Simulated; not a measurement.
# P2Cu2Hf2, r2SCAN: a self-consistent calculation at fixed positions

Program: an electronic-structure code (development build), plane waves with its own PAW datasets. The cell is strained, with displaced atoms. It was generated, and needn't be a real material.

## Input

Lengths are in Å, energies in eV and positions fractional. Keys for the starting density, mixing and convergence are left out.

```yaml
crystal:
  lattice:
    - [5.761485, 3.312288, 0.055586]
    - [-1.886973, 3.254227, -0.022528]
    - [0.06333, -0.005616, 6.193299]
  atoms:
    - { symbol: P, position: [0.166207, 0.501474, 0.223337] }
    - { symbol: P, position: [0.663549, 0.00642, 0.219797] }
    - { symbol: Cu, position: [0.166351, 0.506617, 0.63528] }
    - { symbol: Cu, position: [0.672393, 0.98476, 0.631469] }
    - { symbol: Hf, position: [0.001756, 0.001088, 0.005178] }
    - { symbol: Hf, position: [0.501349, 0.500112, 0.001788] }
kpoints:
  mp_grid: { grid: [3, 5, 3], shift: [0.0, 0.0, 0.0] }
magnetization:
  spin_polarized: false
scf:
  occupations: { method: tetrahedron }
  lower_state_search: "off"
hamiltonian:
  pseudopotentials: { kind: paw }
  xc: r2scan
basis:
  ecutwfc: 500
```

## Result

- Free energy: -46246.0443 eV per cell, -7707.6740 eV per atom (its zero depends on the PAW datasets)
- Valence electrons: 100
- k-points at the start of the run: 23
- Spin: not polarised

Electrons near each atom are the smooth valence density's integral over a sphere (radii in Å: P 1.39, Cu 1.40, Hf 1.40). The spheres may overlap, only waves up to 11 Å⁻¹ are summed, and the values aren't ionic charges.

| Atom | Electrons |
|---|---|
| P 1 | 4.64 |
| P 2 | 4.65 |
| Cu 3 | 18.14 |
| Cu 4 | 18.14 |
| Hf 5 | 23.80 |
| Hf 6 | 23.80 |

Long-wave Fourier components of the smooth valence density, as its integral over the cell times exp(-iG·r), in electrons:

| h k l | d, Å | Re | Im |
|---|---|---|---|
| 1 0 0 | 6.645 | 0.53 | 0.23 |
| 0 0 1 | 6.192 | 24.0 | 17.4 |
| 1 0 1 | 4.569 | -0.32 | -0.33 |
| 1 0 -1 | 4.493 | -0.24 | -0.60 |
| 0 1 0 | 3.761 | -0.06 | 1.98 |
| 2 0 0 | 3.322 | 18.5 | -30.5 |
| 1 -1 0 | 3.279 | 20.2 | 30.2 |
| 1 1 0 | 3.268 | 18.9 | 29.3 |
| 0 1 -1 | 3.232 | 1.42 | -0.85 |
| 0 1 1 | 3.198 | -1.80 | -2.14 |
| 0 0 2 | 3.096 | 28.4 | -32.5 |
| 2 0 1 | 2.948 | 59.4 | 4.35 |
| 1 -1 1 | 2.920 | 26.3 | -25.4 |
| 2 0 -1 | 2.908 | 28.4 | 25.4 |

This state isn't known to be the ground state.
